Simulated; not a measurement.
# BeK4As2, a composed functional: a self-consistent calculation at fixed positions

Program: an electronic-structure code (development build), plane waves with its own PAW datasets. The cell is strained, with displaced atoms. It was generated, and needn't be a real material.

## Input

Lengths are in Å, energies in eV and positions fractional. Keys for the starting density, mixing and convergence are left out.

```yaml
crystal:
  lattice:
    - [2.862249, 4.888875, -0.055853]
    - [-2.842125, 4.877256, -0.007245]
    - [-0.080295, -3.310525, 8.568099]
  atoms:
    - { symbol: Be, position: [0.979078, 0.012386, 0.006995] }
    - { symbol: K, position: [0.364716, 0.360025, 0.154677] }
    - { symbol: K, position: [0.572283, 0.649846, 0.848592] }
    - { symbol: As, position: [0.100186, 0.069795, 0.220988] }
    - { symbol: As, position: [0.923406, 0.882482, 0.720452] }
    - { symbol: K, position: [0.184587, 0.253587, 0.627722] }
    - { symbol: K, position: [0.828219, 0.781426, 0.361563] }
kpoints:
  mp_grid: { grid: [4, 4, 2], shift: [0.5, 0.0, 0.5] }
magnetization:
  spin_polarized: false
scf:
  occupations: { method: fermi_dirac }
  lower_state_search: "off"
hamiltonian:
  pseudopotentials: { kind: paw }
  xc: { exchange: pbe, correlation: none }
basis:
  ecutwfc: 420
```

## Result

- Free energy: -15784.8325 eV per cell, -2254.9761 eV per atom (its zero depends on the PAW datasets)
- Energy extrapolated to zero smearing: -15784.8319 eV per cell
- Valence electrons: 68
- k-points at the start of the run: 16
- Spin: not polarised

Electrons near each atom are the smooth valence density's integral over a sphere (radii in Å: Be 1.31, K 1.40, As 1.40). The spheres may overlap, only waves up to 11 Å⁻¹ are summed, and the values aren't ionic charges.

| Atom | Electrons |
|---|---|
| Be 1 | 2.21 |
| K 2 | 7.85 |
| K 3 | 7.84 |
| As 4 | 14.27 |
| As 5 | 13.98 |
| K 6 | 7.86 |
| K 7 | 7.84 |

Long-wave Fourier components of the smooth valence density, as its integral over the cell times exp(-iG·r), in electrons:

| h k l | d, Å | Re | Im |
|---|---|---|---|
| 0 0 1 | 8.546 | 0.06 | -0.43 |
| 0 1 0 | 4.836 | 15.3 | 3.24 |
| 1 0 0 | 4.826 | 18.4 | -3.82 |
| 1 1 -1 | 4.808 | 16.2 | -4.83 |
| 1 0 -1 | 4.638 | 1.84 | -2.11 |
| 0 1 -1 | 4.578 | 8.55 | 0.97 |
| 1 1 0 | 4.543 | 0.41 | 2.49 |
| 0 0 2 | 4.273 | -27.8 | -9.09 |
| 0 1 1 | 3.917 | -15.5 | -4.57 |
| 1 1 -2 | 3.908 | -12.7 | -0.73 |
| 1 0 1 | 3.870 | -18.3 | -3.55 |
| 1 0 -2 | 3.594 | 2.77 | 9.44 |
| 0 1 -2 | 3.534 | 4.67 | 2.01 |
| 1 1 1 | 3.513 | 1.38 | -5.05 |

This state isn't known to be the ground state.
